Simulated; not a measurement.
# Rb4Cu4O4, PBE +U: a self-consistent calculation at fixed positions

Program: an electronic-structure code (development build), plane waves with its own PAW datasets. The cell matches entry 1527532 of the Crystallography Open Database, at 0.964 times its volume per atom.

## Input

Lengths are in Å, energies in eV and positions fractional. Keys for the starting density, mixing and convergence are left out.

```yaml
crystal:
  lattice:
    - [-4.72260105, 4.72260105, 2.87011633]
    - [4.72260105, -4.72260105, 2.87011633]
    - [4.72260105, 4.72260105, -2.87011633]
  atoms:
    - { symbol: Rb, position: [0.25, 0.43, 0.18] }
    - { symbol: Rb, position: [0.57, 0.75, 0.82] }
    - { symbol: Rb, position: [0.25, 0.07, 0.82] }
    - { symbol: Rb, position: [0.93, 0.75, 0.18] }
    - { symbol: Cu, position: [0.897, 0.1, 0.497] }
    - { symbol: Cu, position: [0.9, 0.397, 0.797] }
    - { symbol: Cu, position: [0.603, 0.4, 0.503] }
    - { symbol: Cu, position: [0.6, 0.103, 0.203] }
    - { symbol: O, position: [0.75, 0.93, 0.18] }
    - { symbol: O, position: [0.07, 0.25, 0.82] }
    - { symbol: O, position: [0.75, 0.57, 0.82] }
    - { symbol: O, position: [0.43, 0.25, 0.18] }
kpoints:
  mp_grid: { grid: [4, 4, 3], shift: [0.5, 0.5, 0.5] }
magnetization:
  spin_polarized: true
scf:
  occupations: { method: fermi_dirac, width: 0.0885 }
hamiltonian:
  pseudopotentials: { kind: paw }
  xc: pbe
  hubbard:
    projectors: atomic
    sites: [{ species: Cu, l: d, u: 7.01, j: 0.98 }]
basis:
  ecutwfc: 420
```

## Result

- Free energy: -41834.3057 eV per cell, -3486.1921 eV per atom (its zero depends on the PAW datasets)
- Energy extrapolated to zero smearing: -41834.3056 eV per cell
- Valence electrons: 136
- k-points at the start of the run: 24
- Spin: collinear, with every site's spin moment under 0.01 μB

Electrons near each atom are the smooth valence density's integral over a sphere (radii in Å: Rb 1.40, Cu 1.40, O 0.95). The spheres may overlap, only waves up to 11 Å⁻¹ are summed, and the values aren't ionic charges.

| Atom | Electrons |
|---|---|
| Rb 1 | 7.60 |
| Rb 2 | 7.60 |
| Rb 3 | 7.60 |
| Rb 4 | 7.60 |
| Cu 5 | 18.29 |
| Cu 6 | 18.29 |
| Cu 7 | 18.29 |
| Cu 8 | 18.29 |
| O 9 | 5.54 |
| O 10 | 5.54 |
| O 11 | 5.54 |
| O 12 | 5.54 |

Long-wave Fourier components of the smooth valence density, as the integral over the cell of the density times exp(-iG·r), in electrons:

| h k l | d, Å | Re | Im |
|---|---|---|---|
| 0 0 1 | 6.679 | -2.60 | 0.00 |
| 1 -1 0 | 6.679 | -2.60 | 0.00 |
| 0 1 0 | 4.905 | 0.00 | -39.5 |
| 0 1 -1 | 4.905 | 0.00 | 39.5 |
| 1 0 0 | 4.905 | 0.00 | 39.5 |
| 1 0 -1 | 4.905 | 0.00 | -39.5 |
| 1 -1 1 | 4.723 | -11.0 | 0.00 |
| 1 -1 -1 | 4.723 | -11.0 | 0.00 |
| 0 1 1 | 3.402 | 0.00 | -11.2 |
| 0 1 -2 | 3.402 | 0.00 | 9.99 |
| 1 0 1 | 3.402 | 0.00 | 9.99 |
| 1 0 -2 | 3.402 | 0.00 | -11.2 |
| 1 -2 0 | 3.402 | 0.00 | 9.99 |
| 1 -2 1 | 3.402 | 0.00 | -11.2 |

This state isn't known to be the ground state.
